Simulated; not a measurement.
# ClBr3Rb2I2Pd, PBE: a self-consistent calculation at fixed positions

Program: an electronic-structure code (development build), plane waves with its own PAW datasets. The cell is a crystal's, with a point defect. It was generated, and needn't be a real material.

## Input

Lengths are in Å, energies in eV and positions fractional. Keys for the starting density, mixing and convergence are left out.

```yaml
crystal:
  lattice:
    - [-4.069058, 4.194499, 4.713331]
    - [3.945917, -4.108557, 4.518452]
    - [4.27679, 4.316288, -4.633228]
  atoms:
    - { symbol: Cl, position: [0.193366, 0.189373, 0.392398] }
    - { symbol: Br, position: [0.195566, 0.794483, 0.997165] }
    - { symbol: Br, position: [0.777106, 0.791096, 0.582258] }
    - { symbol: Br, position: [0.811608, 0.215537, 0.020068] }
    - { symbol: Rb, position: [0.251645, 0.744818, 0.508439] }
    - { symbol: Rb, position: [0.745478, 0.248354, 0.51223] }
    - { symbol: I, position: [0.343867, 0.362511, 0.994054] }
    - { symbol: I, position: [0.654914, 0.653926, 0.000596] }
    - { symbol: Pd, position: [0.008376, 0.011866, 0.007354] }
kpoints:
  mp_grid: { grid: [3, 3, 3], shift: [0.0, 0.5, 0.5] }
magnetization:
  spin_polarized: false
scf:
  occupations: { method: fermi_dirac }
  lower_state_search: "off"
hamiltonian:
  pseudopotentials: { kind: paw }
  xc: pbe
basis:
  ecutwfc: 420
```

## Result

- Free energy: -37970.6099 eV per cell, -4218.9567 eV per atom (its zero depends on the PAW datasets)
- Energy extrapolated to zero smearing: -37970.6079 eV per cell
- Valence electrons: 98
- k-points at the start of the run: 14
- Spin: not polarised

Electrons near each atom are the smooth valence density's integral over a sphere (radii in Å: Cl 1.28, Br 1.40, Rb 1.40, I 1.40, Pd 1.40). The spheres may overlap, only waves up to 11 Å⁻¹ are summed, and the values aren't ionic charges.

| Atom | Electrons |
|---|---|
| Cl 1 | 6.20 |
| Br 2 | 6.17 |
| Br 3 | 6.04 |
| Br 4 | 6.19 |
| Rb 5 | 7.42 |
| Rb 6 | 7.43 |
| I 7 | 15.02 |
| I 8 | 15.02 |
| Pd 9 | 17.43 |

Long-wave Fourier components of the smooth valence density, as its integral over the cell times exp(-iG·r), in electrons:

| h k l | d, Å | Re | Im |
|---|---|---|---|
| 1 0 0 | 6.315 | 6.41 | -0.97 |
| 1 0 -1 | 6.222 | 6.61 | 0.57 |
| 0 1 -1 | 6.192 | 4.42 | 1.10 |
| 0 0 1 | 6.060 | 32.9 | -0.86 |
| 0 1 0 | 6.051 | 4.34 | -0.39 |
| 1 -1 0 | 5.764 | 33.0 | 2.37 |
| 1 1 -1 | 4.614 | 14.2 | -1.12 |
| 1 -1 1 | 4.251 | 35.8 | -0.24 |
| 1 -1 -1 | 4.106 | 35.2 | 2.66 |
| 1 1 -2 | 3.683 | 17.8 | 2.50 |
| 2 0 -1 | 3.662 | 17.1 | 0.93 |
| 1 1 0 | 3.659 | 16.8 | -2.78 |
| 1 0 1 | 3.563 | -2.44 | -2.49 |
| 0 1 -2 | 3.551 | -4.90 | 1.94 |

This state isn't known to be the ground state.
